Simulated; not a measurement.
# CrSe, PBEsol +U: a self-consistent calculation at fixed positions

Program: an electronic-structure code (development build), plane waves with its own PAW datasets. The cell is a known structure type with other elements put in, at an estimated volume. It was generated, and needn't be a real material.

## Input

Lengths are in Å, energies in eV and positions fractional. Keys for the starting density, mixing and convergence are left out.

```yaml
crystal:
  lattice:
    - [0.0, 2.70830459, 2.70830459]
    - [2.70830459, 0.0, 2.70830459]
    - [2.70830459, 2.70830459, 0.0]
  atoms:
    - { symbol: Cr, position: [0.0, 0.0, 0.0], spin: 4.0 }
    - { symbol: Se, position: [0.5, 0.5, 0.5] }
kpoints:
  mp_grid: { grid: [6, 6, 6], shift: [0.0, 0.0, 0.0] }
magnetization:
  spin_polarized: true
scf:
  occupations: { method: fermi_dirac }
hamiltonian:
  pseudopotentials: { kind: paw }
  xc: pbesol
  hubbard:
    projectors: all-electron-ortho-atomic
    sites: [{ species: Cr, l: d, u_eff: 3.54 }]
basis:
  ecutwfc: 420
```

## Result

- Free energy: -8772.3686 eV per cell, -4386.1843 eV per atom (its zero depends on the PAW datasets)
- Energy extrapolated to zero smearing: -8772.3547 eV per cell
- Valence electrons: 30
- k-points at the start of the run: 16
- Spin: collinear
- Total spin moment of the cell: about 4.0 μB

Electrons near each atom are the smooth valence density's integral over a sphere (radii in Å: Cr 1.40, Se 1.40). The spheres may overlap, only waves up to 11 Å⁻¹ are summed, and the values aren't ionic charges. The spin moments are the program's own, from other spheres that don't overlap.

| Atom | Electrons | Spin moment, μB |
|---|---|---|
| Cr 1 | 13.01 | 3.85 |
| Se 2 | 15.11 | -0.26 |

Eigenvalues of the Hubbard occupation matrices (spin up; spin down):

- Cr 1 3d: 0.78 0.78 0.99 0.99 0.99; 0.03 0.03 0.03 0.10 0.10

Long-wave Fourier components of the smooth valence density, as the integral over the cell of the density times exp(-iG·r), in electrons:

| h k l | d, Å | Re | Im |
|---|---|---|---|
| 0 0 1 | 3.127 | -1.55 | 0.00 |
| 0 1 0 | 3.127 | -1.55 | 0.00 |
| 1 0 0 | 3.127 | -1.55 | 0.00 |
| 1 1 1 | 3.127 | -1.55 | 0.00 |
| 0 1 1 | 2.708 | 18.9 | 0.00 |
| 1 0 1 | 2.708 | 18.9 | 0.00 |
| 1 1 0 | 2.708 | 18.9 | 0.00 |
| 0 1 -1 | 1.915 | 13.8 | 0.00 |
| 1 0 -1 | 1.915 | 13.8 | 0.00 |
| 1 1 2 | 1.915 | 13.8 | 0.00 |
| 1 -1 0 | 1.915 | 13.8 | 0.00 |
| 1 2 1 | 1.915 | 13.8 | 0.00 |
| 2 1 1 | 1.915 | 13.8 | 0.00 |
| 0 1 2 | 1.633 | -0.99 | 0.00 |

This state isn't known to be the ground state.
